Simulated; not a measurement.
# Li3Ge2, PBE: a self-consistent calculation at fixed positions

Program: an electronic-structure code (development build), plane waves with its own PAW datasets. The cell is a known structure type with other elements put in, then strained and with its atoms displaced. It was generated, and needn't be a real material.

## Input

Lengths are in Å, energies in eV and positions fractional. Keys for the starting density, mixing and convergence are left out.

```yaml
crystal:
  lattice:
    - [4.165879, 0.036523, 0.024056]
    - [-2.05131, 3.75038, 0.002512]
    - [-2.047503, 1.255327, 4.73514]
  atoms:
    - { symbol: Li, position: [0.967531, 0.961622, 0.011536] }
    - { symbol: Li, position: [0.3947, 0.633162, 0.236691] }
    - { symbol: Li, position: [0.526174, 0.360276, 0.764454] }
    - { symbol: Ge, position: [0.780284, 0.230557, 0.397225] }
    - { symbol: Ge, position: [0.259415, 0.814497, 0.66613] }
kpoints:
  mp_grid: { grid: [5, 5, 4], shift: [0.5, 0.5, 0.0] }
magnetization:
  spin_polarized: false
scf:
  occupations: { method: fermi_dirac, width: 0.065 }
  lower_state_search: "off"
hamiltonian:
  pseudopotentials: { kind: paw }
  xc: pbe
basis:
  ecutwfc: 420
```

## Result

- Free energy: -9204.4487 eV per cell, -1840.8897 eV per atom (its zero depends on the PAW datasets)
- Energy extrapolated to zero smearing: -9204.4335 eV per cell
- Valence electrons: 37
- k-points at the start of the run: 51
- Spin: not polarised

Electrons near each atom are the smooth valence density's integral over a sphere (radii in Å: Li 1.40, Ge 1.40). The spheres may overlap, only waves up to 11 Å⁻¹ are summed, and the values aren't ionic charges.

| Atom | Electrons |
|---|---|
| Li 1 | 2.71 |
| Li 2 | 2.96 |
| Li 3 | 3.06 |
| Ge 4 | 12.90 |
| Ge 5 | 12.95 |

Long-wave Fourier components of the smooth valence density, as its integral over the cell times exp(-iG·r), in electrons:

| h k l | d, Å | Re | Im |
|---|---|---|---|
| 0 0 1 | 4.742 | -12.6 | 2.96 |
| 0 1 0 | 3.636 | 4.79 | -0.35 |
| 1 0 0 | 3.567 | -0.34 | -0.69 |
| 1 -1 -1 | 3.503 | 6.29 | 0.94 |
| 0 1 1 | 3.340 | -12.6 | 6.55 |
| 1 0 -1 | 3.245 | -13.0 | -0.31 |
| 1 -1 0 | 3.234 | -16.1 | -0.14 |
| 0 1 -1 | 2.577 | 8.49 | 1.00 |
| 1 0 1 | 2.572 | 11.8 | -4.11 |
| 1 -1 -2 | 2.529 | 7.05 | 2.86 |
| 0 0 2 | 2.371 | -3.46 | 0.57 |
| 0 1 2 | 2.279 | 16.7 | -7.43 |
| 1 -1 1 | 2.243 | 18.1 | -1.99 |
| 1 0 -2 | 2.235 | 19.3 | 5.50 |

This state isn't known to be the ground state.
